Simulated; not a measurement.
# PbTiO3, PBE0: a self-consistent calculation at fixed positions

Program: an electronic-structure code (development build), plane waves with its own PAW datasets. The cell matches entry 2107530 of the Crystallography Open Database, at 1.005 times its volume per atom.

## Input

Lengths are in Å, energies in eV and positions fractional. Keys for the starting density, mixing and convergence are left out.

```yaml
crystal:
  lattice:
    - [3.97016876, 0.0, 0.0]
    - [0.0, 3.97016876, 0.0]
    - [0.0, 0.0, 3.97016876]
  atoms:
    - { symbol: Pb, position: [0.0, 0.0, 0.0] }
    - { symbol: Ti, position: [0.5, 0.5, 0.5], spin: 1.0 }
    - { symbol: O, position: [0.0, 0.5, 0.5] }
    - { symbol: O, position: [0.5, 0.0, 0.5] }
    - { symbol: O, position: [0.5, 0.5, 0.0] }
kpoints:
  mp_grid: { grid: [3, 3, 3], shift: [0, 0, 0] }
magnetization:
  spin_polarized: true
scf:
  occupations: { method: fermi_dirac }
hamiltonian:
  pseudopotentials: { kind: paw }
  xc: pbe0
basis:
  ecutwfc: 420
```

## Result

The hybrid ran on the mesh above. Its free energy and density were then corrected to a 5×5×5 mesh, by adding the change that a PBE run showed between the two meshes.

- Free energy: -16112.2082 eV per cell, -3222.4416 eV per atom (its zero depends on the PAW datasets)
- Valence electrons: 44
- k-points at the start of the run: 4
- Spin: collinear, with every site's spin moment under 0.01 μB

Electrons near each atom are the smooth valence density's integral over a sphere (radii in Å: Pb 1.40, Ti 1.40, O 0.95). The spheres may overlap, only waves up to 11 Å⁻¹ are summed, and the values aren't ionic charges.

| Atom | Electrons |
|---|---|
| Pb 1 | 11.73 |
| Ti 2 | 11.67 |
| O 3 | 5.73 |
| O 4 | 5.73 |
| O 5 | 5.73 |

Long-wave Fourier components of the smooth valence density, as its integral over the cell times exp(-iG·r), in electrons:

| h k l | d, Å | Re | Im |
|---|---|---|---|
| 0 0 1 | 3.970 | -4.32 | 0.00 |
| 0 1 0 | 3.970 | -4.32 | 0.00 |
| 1 0 0 | 3.970 | -4.32 | 0.00 |
| 0 1 1 | 2.807 | 9.29 | 0.00 |
| 0 1 -1 | 2.807 | 9.29 | 0.00 |
| 1 0 1 | 2.807 | 9.29 | 0.00 |
| 1 0 -1 | 2.807 | 9.29 | 0.00 |
| 1 1 0 | 2.807 | 9.29 | 0.00 |
| 1 -1 0 | 2.807 | 9.29 | 0.00 |
| 1 1 1 | 2.292 | 10.7 | 0.00 |
| 1 1 -1 | 2.292 | 10.7 | 0.00 |
| 1 -1 1 | 2.292 | 10.7 | 0.00 |
| 1 -1 -1 | 2.292 | 10.7 | 0.00 |
| 0 0 2 | 1.985 | 18.0 | 0.00 |

This state isn't known to be the ground state. A hybrid can settle in a wrong state on a partly filled d or f shell, so these values are doubtful.
